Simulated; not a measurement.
# YbRhAl4Si2, RPBE: a self-consistent calculation at fixed positions

Program: an electronic-structure code (development build), plane waves with its own PAW datasets. The cell is a known structure type with other elements put in, at an estimated volume. It was generated, and needn't be a real material.

## Input

Lengths are in Å, energies in eV and positions fractional. Keys for the starting density, mixing and convergence are left out.

```yaml
crystal:
  lattice:
    - [4.073218, 0.0, 0.0]
    - [0.0, 4.073218, 0.0]
    - [0.0, 0.0, 8.084987]
  atoms:
    - { symbol: Yb, position: [0.0, 0.0, 0.5] }
    - { symbol: Rh, position: [0.0, 0.0, 0.0] }
    - { symbol: Al, position: [0.0, 0.5, 0.168] }
    - { symbol: Al, position: [0.5, 0.0, 0.168] }
    - { symbol: Al, position: [0.0, 0.5, 0.832] }
    - { symbol: Al, position: [0.5, 0.0, 0.832] }
    - { symbol: Si, position: [0.5, 0.5, 0.3574] }
    - { symbol: Si, position: [0.5, 0.5, 0.6426] }
kpoints:
  mp_grid: { grid: [5, 5, 3], shift: [0.0, 0.0, 0.5] }
magnetization:
  spin_polarized: false
scf:
  occupations: { method: methfessel_paxton, width: 0.0317 }
  lower_state_search: "off"
hamiltonian:
  pseudopotentials: { kind: paw }
  xc: rpbe
basis:
  ecutwfc: 420
```

## Result

- Free energy: -23660.9715 eV per cell, -2957.6214 eV per atom (its zero depends on the PAW datasets)
- Energy extrapolated to zero smearing: -23660.9712 eV per cell
- Valence electrons: 61
- k-points at the start of the run: 12
- Spin: not polarised

Electrons near each atom are the smooth valence density's integral over a sphere (radii in Å: Yb 1.40, Rh 1.40, Al 1.40, Si 1.40). The spheres may overlap, only waves up to 11 Å⁻¹ are summed, and the values aren't ionic charges.

| Atom | Electrons |
|---|---|
| Yb 1 | 22.06 |
| Rh 2 | 16.86 |
| Al 3 | 2.42 |
| Al 4 | 2.42 |
| Al 5 | 2.42 |
| Al 6 | 2.42 |
| Si 7 | 3.63 |
| Si 8 | 3.63 |

Long-wave Fourier components of the smooth valence density, as its integral over the cell times exp(-iG·r), in electrons:

| h k l | d, Å | Re | Im |
|---|---|---|---|
| 0 0 1 | 8.085 | -6.00 | 0.00 |
| 0 1 0 | 4.073 | 28.2 | 0.00 |
| 1 0 0 | 4.073 | 28.2 | 0.00 |
| 0 0 2 | 4.043 | 28.8 | 0.00 |
| 0 1 1 | 3.638 | -3.63 | 0.00 |
| 0 1 -1 | 3.638 | -3.63 | 0.00 |
| 1 0 1 | 3.638 | -3.63 | 0.00 |
| 1 0 -1 | 3.638 | -3.63 | 0.00 |
| 1 1 0 | 2.880 | 26.6 | 0.00 |
| 1 -1 0 | 2.880 | 26.6 | 0.00 |
| 0 1 2 | 2.869 | 26.7 | 0.00 |
| 0 1 -2 | 2.869 | 26.7 | 0.00 |
| 1 0 2 | 2.869 | 26.7 | 0.00 |
| 1 0 -2 | 2.869 | 26.7 | 0.00 |

This state isn't known to be the ground state.
